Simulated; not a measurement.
# Cr2O2Br2, PBE +U: a self-consistent calculation at fixed positions

Program: an electronic-structure code (development build), plane waves with its own PAW datasets. The cell is strained, with displaced atoms. It was generated, and needn't be a real material.

## Input

Lengths are in Å, energies in eV and positions fractional. Keys for the starting density, mixing and convergence are left out.

```yaml
crystal:
  lattice:
    - [3.737384, -0.060563, 0.017486]
    - [-0.05067, 3.213103, -0.033698]
    - [0.037841, -0.087163, 8.443263]
  atoms:
    - { symbol: Cr, position: [0.232429, 0.234962, 0.105718], spin: 3.0 }
    - { symbol: Cr, position: [0.746973, 0.738523, 0.895973], spin: 3.0 }
    - { symbol: O, position: [0.241861, 0.76601, 0.967237] }
    - { symbol: O, position: [0.744549, 0.250352, 0.045748] }
    - { symbol: Br, position: [0.257444, 0.761736, 0.312552] }
    - { symbol: Br, position: [0.742149, 0.246592, 0.683414] }
kpoints:
  mp_grid: { grid: [5, 6, 2], shift: [0.0, 0.0, 0.0] }
magnetization:
  spin_polarized: true
scf:
  occupations: { method: fermi_dirac }
hamiltonian:
  pseudopotentials: { kind: paw }
  xc: pbe
  hubbard:
    projectors: atomic
    sites: [{ species: Cr, l: d, u: 2.11, j: 0.89 }]
basis:
  ecutwfc: 420
```

## Result

- Free energy: -13458.1927 eV per cell, -2243.0321 eV per atom (its zero depends on the PAW datasets)
- Energy extrapolated to zero smearing: -13458.1919 eV per cell
- Valence electrons: 54
- k-points at the start of the run: 32
- Spin: collinear
- Total spin moment of the cell: about 6.0 μB

Electrons near each atom are the smooth valence density's integral over a sphere (radii in Å: Cr 1.40, O 0.95, Br 1.40). The spheres may overlap, only waves up to 11 Å⁻¹ are summed, and the values aren't ionic charges. The spin moments are the program's own, from other spheres that don't overlap.

| Atom | Electrons | Spin moment, μB |
|---|---|---|
| Cr 1 | 14.19 | 2.25 |
| Cr 2 | 13.87 | 2.35 |
| O 3 | 5.80 | 0.04 |
| O 4 | 5.78 | 0.03 |
| Br 5 | 6.24 | 0.02 |
| Br 6 | 6.21 | 0.01 |

Long-wave Fourier components of the smooth valence density, as its integral over the cell times exp(-iG·r), in electrons:

| h k l | d, Å | Re | Im |
|---|---|---|---|
| 0 0 1 | 8.442 | 27.0 | -0.64 |
| 0 0 2 | 4.221 | 8.39 | -0.97 |
| 1 0 0 | 3.736 | 0.68 | 0.05 |
| 1 0 1 | 3.427 | -15.5 | -0.77 |
| 1 0 -1 | 3.405 | 17.2 | 0.65 |
| 0 1 0 | 3.211 | 0.99 | -0.01 |
| 0 1 -1 | 3.022 | 8.71 | 1.21 |
| 0 1 1 | 2.981 | -7.75 | -0.79 |
| 0 0 3 | 2.814 | 3.92 | -0.49 |
| 1 0 2 | 2.810 | -9.23 | -0.98 |
| 1 0 -2 | 2.785 | 10.1 | 0.88 |
| 0 1 -2 | 2.582 | 23.2 | 1.50 |
| 0 1 2 | 2.531 | -22.2 | -0.69 |
| 1 -1 0 | 2.474 | 4.87 | -1.16 |

This state isn't known to be the ground state.
